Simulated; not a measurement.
# Tl2S4Cr2, r2SCAN: a self-consistent calculation at fixed positions

Program: an electronic-structure code (development build), plane waves with its own PAW datasets. The cell matches entry 1530653 of the Crystallography Open Database, at 0.978 times its volume per atom.

## Input

Lengths are in Å, energies in eV and positions fractional. Keys for the starting density, mixing and convergence are left out.

```yaml
crystal:
  lattice:
    - [1.75572822, 1.01366755, 7.25185229]
    - [-3.51145643, 2.0273351, 14.50370457]
    - [0.0, -2.02734503, 7.25185229]
  atoms:
    - { symbol: Tl, position: [0.1667, 0.08335, 0.1667] }
    - { symbol: Tl, position: [0.1667, 0.58335, 0.1667] }
    - { symbol: S, position: [0.39, 0.195, 0.39] }
    - { symbol: S, position: [0.39, 0.695, 0.39] }
    - { symbol: Cr, position: [0.0, 0.0, 0.0] }
    - { symbol: Cr, position: [0.0, 0.5, 0.0] }
    - { symbol: S, position: [0.61, 0.305, 0.61] }
    - { symbol: S, position: [0.61, 0.805, 0.61] }
kpoints:
  mp_grid: { grid: [6, 3, 6], shift: [0.0, 0.0, 0.0] }
magnetization:
  spin_polarized: true
scf:
  occupations: { method: methfessel_paxton, width: 0.0326 }
hamiltonian:
  pseudopotentials: { kind: paw }
  xc: r2scan
basis:
  ecutwfc: 500
```

## Result

- Free energy: -33312.3482 eV per cell, -4164.0435 eV per atom (its zero depends on the PAW datasets)
- Energy extrapolated to zero smearing: -33312.3482 eV per cell
- Valence electrons: 78
- k-points at the start of the run: 34
- Spin: collinear
- Total spin moment of the cell: about 6.0 μB

Electrons near each atom are the smooth valence density's integral over a sphere (radii in Å: Tl 1.40, S 1.32, Cr 1.40). The spheres may overlap, only waves up to 11 Å⁻¹ are summed, and the values aren't ionic charges. The spin moments are the program's own, from other spheres that don't overlap.

| Atom | Electrons | Spin moment, μB |
|---|---|---|
| Tl 1 | 11.20 | 0.01 |
| Tl 2 | 11.20 | 0.01 |
| S 3 | 5.50 | -0.05 |
| S 4 | 5.50 | -0.05 |
| Cr 5 | 13.54 | 2.72 |
| Cr 6 | 13.54 | 2.72 |
| S 7 | 5.50 | -0.04 |
| S 8 | 5.50 | -0.04 |

Long-wave Fourier components of the smooth valence density, as the integral over the cell of the density times exp(-iG·r), in electrons:

| h k l | d, Å | Re | Im |
|---|---|---|---|
| 1 2 1 | 7.252 | 13.1 | 0.02 |
| 2 4 2 | 3.626 | 29.7 | -0.03 |
| 0 0 1 | 3.012 | 17.4 | -12.1 |
| 1 0 0 | 3.012 | 17.4 | -12.1 |
| 0 2 0 | 3.012 | 17.4 | -12.1 |
| 0 2 1 | 2.929 | 13.6 | -11.7 |
| 1 2 0 | 2.929 | 13.6 | -11.7 |
| 1 0 1 | 2.929 | 13.6 | -11.7 |
| 1 2 2 | 2.654 | 3.38 | 10.5 |
| 2 2 1 | 2.654 | 3.38 | 10.5 |
| 1 4 1 | 2.654 | 3.38 | 10.5 |
| 1 4 2 | 2.493 | 28.6 | 9.62 |
| 2 4 1 | 2.493 | 28.6 | 9.62 |
| 2 2 2 | 2.493 | 28.6 | 9.62 |

This state isn't known to be the ground state.
